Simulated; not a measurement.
# Na2Gd2Se3, r2SCAN: a self-consistent calculation at fixed positions

Program: an electronic-structure code (development build), plane waves with its own PAW datasets. The cell is a crystal's, with a point defect. It was generated, and needn't be a real material.

## Input

Lengths are in Å, energies in eV and positions fractional. Keys for the starting density, mixing and convergence are left out.

```yaml
crystal:
  lattice:
    - [6.216297, 3.652002, 0.10291]
    - [-2.081106, 3.667602, -0.035998]
    - [2.186754, 1.214908, 6.8398]
  atoms:
    - { symbol: Na, position: [0.974481, 0.973199, 0.984218] }
    - { symbol: Na, position: [0.49301, 0.553116, 0.019587] }
    - { symbol: Gd, position: [0.997569, 0.553395, 0.502935] }
    - { symbol: Gd, position: [0.521488, 0.978133, 0.511249] }
    - { symbol: Se, position: [0.203096, 0.492786, 0.746565] }
    - { symbol: Se, position: [0.739495, 0.973384, 0.756974] }
    - { symbol: Se, position: [0.782134, 0.431596, 0.251345] }
kpoints:
  mp_grid: { grid: [3, 4, 3], shift: [0.0, 0.5, 0.0] }
magnetization:
  spin_polarized: false
scf:
  occupations: { method: gaussian, width: 0.0837 }
  lower_state_search: standard
hamiltonian:
  pseudopotentials: { kind: paw }
  xc: r2scan
basis:
  ecutwfc: 500
```

## Result

- Free energy: -38098.8222 eV per cell, -5442.6889 eV per atom (its zero depends on the PAW datasets)
- Energy extrapolated to zero smearing: -38098.8125 eV per cell
- Valence electrons: 102
- k-points at the start of the run: 18
- Spin: not polarised

Electrons near each atom are the smooth valence density's integral over a sphere (radii in Å: Na 1.40, Gd 1.40, Se 1.40). The spheres may overlap, only waves up to 11 Å⁻¹ are summed, and the values aren't ionic charges.

| Atom | Electrons |
|---|---|
| Na 1 | 8.35 |
| Na 2 | 8.20 |
| Gd 3 | 15.89 |
| Gd 4 | 15.80 |
| Se 5 | 15.14 |
| Se 6 | 15.21 |
| Se 7 | 15.15 |

Long-wave Fourier components of the smooth valence density, as its integral over the cell times exp(-iG·r), in electrons:

| h k l | d, Å | Re | Im |
|---|---|---|---|
| 0 0 1 | 6.803 | -14.9 | 16.2 |
| 1 0 0 | 6.735 | 6.38 | 18.5 |
| 1 0 1 | 5.968 | 13.1 | 0.84 |
| 0 1 0 | 4.216 | -11.3 | 5.94 |
| 1 0 -1 | 4.109 | -12.3 | -1.65 |
| 0 1 -1 | 3.612 | 7.44 | -15.1 |
| 1 1 0 | 3.606 | -14.2 | 15.6 |
| 1 0 2 | 3.596 | -6.85 | -5.70 |
| 2 0 1 | 3.566 | 3.28 | -4.43 |
| 0 1 1 | 3.556 | -5.90 | 11.1 |
| 1 -1 0 | 3.541 | -18.0 | 15.7 |
| 1 1 1 | 3.447 | 1.02 | -13.7 |
| 1 -1 1 | 3.439 | 3.02 | 7.91 |
| 0 0 2 | 3.401 | 1.29 | -1.66 |

This state isn't known to be the ground state.
